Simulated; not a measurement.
# HgSe, a composed functional: a self-consistent calculation at fixed positions

Program: an electronic-structure code (development build), plane waves with its own PAW datasets. The cell matches entry 1538962 of the Crystallography Open Database, at 1.029 times its volume per atom.

## Input

Lengths are in Å, energies in eV and positions fractional. Keys for the starting density, mixing and convergence are left out.

```yaml
crystal:
  lattice:
    - [0.0, 3.065333, 3.065333]
    - [3.065333, 0.0, 3.065333]
    - [3.065333, 3.065333, 0.0]
  atoms:
    - { symbol: Hg, position: [0.0, 0.0, 0.0] }
    - { symbol: Se, position: [0.25, 0.25, 0.25] }
kpoints:
  mp_grid: { grid: [5, 5, 5], shift: [0.0, 0.0, 0.0] }
magnetization:
  spin_polarized: false
scf:
  occupations: { method: fermi_dirac }
  lower_state_search: "off"
hamiltonian:
  pseudopotentials: { kind: paw }
  xc: { exchange: pbe, correlation: pbe }
basis:
  ecutwfc: 420
```

## Result

- Free energy: -19282.9076 eV per cell, -9641.4538 eV per atom (its zero depends on the PAW datasets)
- Energy extrapolated to zero smearing: -19282.9053 eV per cell
- Valence electrons: 36
- k-points at the start of the run: 10
- Spin: not polarised

Electrons near each atom are the smooth valence density's integral over a sphere (radii in Å: Hg 1.40, Se 1.40). The spheres may overlap, only waves up to 11 Å⁻¹ are summed, and the values aren't ionic charges.

| Atom | Electrons |
|---|---|
| Hg 1 | 18.62 |
| Se 2 | 15.03 |

Long-wave Fourier components of the smooth valence density, as its integral over the cell times exp(-iG·r), in electrons:

| h k l | d, Å | Re | Im |
|---|---|---|---|
| 0 0 1 | 3.539 | 14.1 | -12.0 |
| 0 1 0 | 3.539 | 14.1 | -12.0 |
| 1 0 0 | 3.539 | 14.1 | -12.0 |
| 1 1 1 | 3.539 | 14.1 | 12.0 |
| 0 1 1 | 3.065 | 1.69 | 0.00 |
| 1 0 1 | 3.065 | 1.69 | 0.00 |
| 1 1 0 | 3.065 | 1.69 | 0.00 |
| 0 1 -1 | 2.167 | 17.2 | 0.00 |
| 1 0 -1 | 2.167 | 17.2 | 0.00 |
| 1 1 2 | 2.167 | 17.2 | 0.00 |
| 1 2 1 | 2.167 | 17.2 | 0.00 |
| 1 -1 0 | 2.167 | 17.2 | 0.00 |
| 2 1 1 | 2.167 | 17.2 | 0.00 |
| 0 1 2 | 1.849 | 6.78 | 7.15 |

This state isn't known to be the ground state.
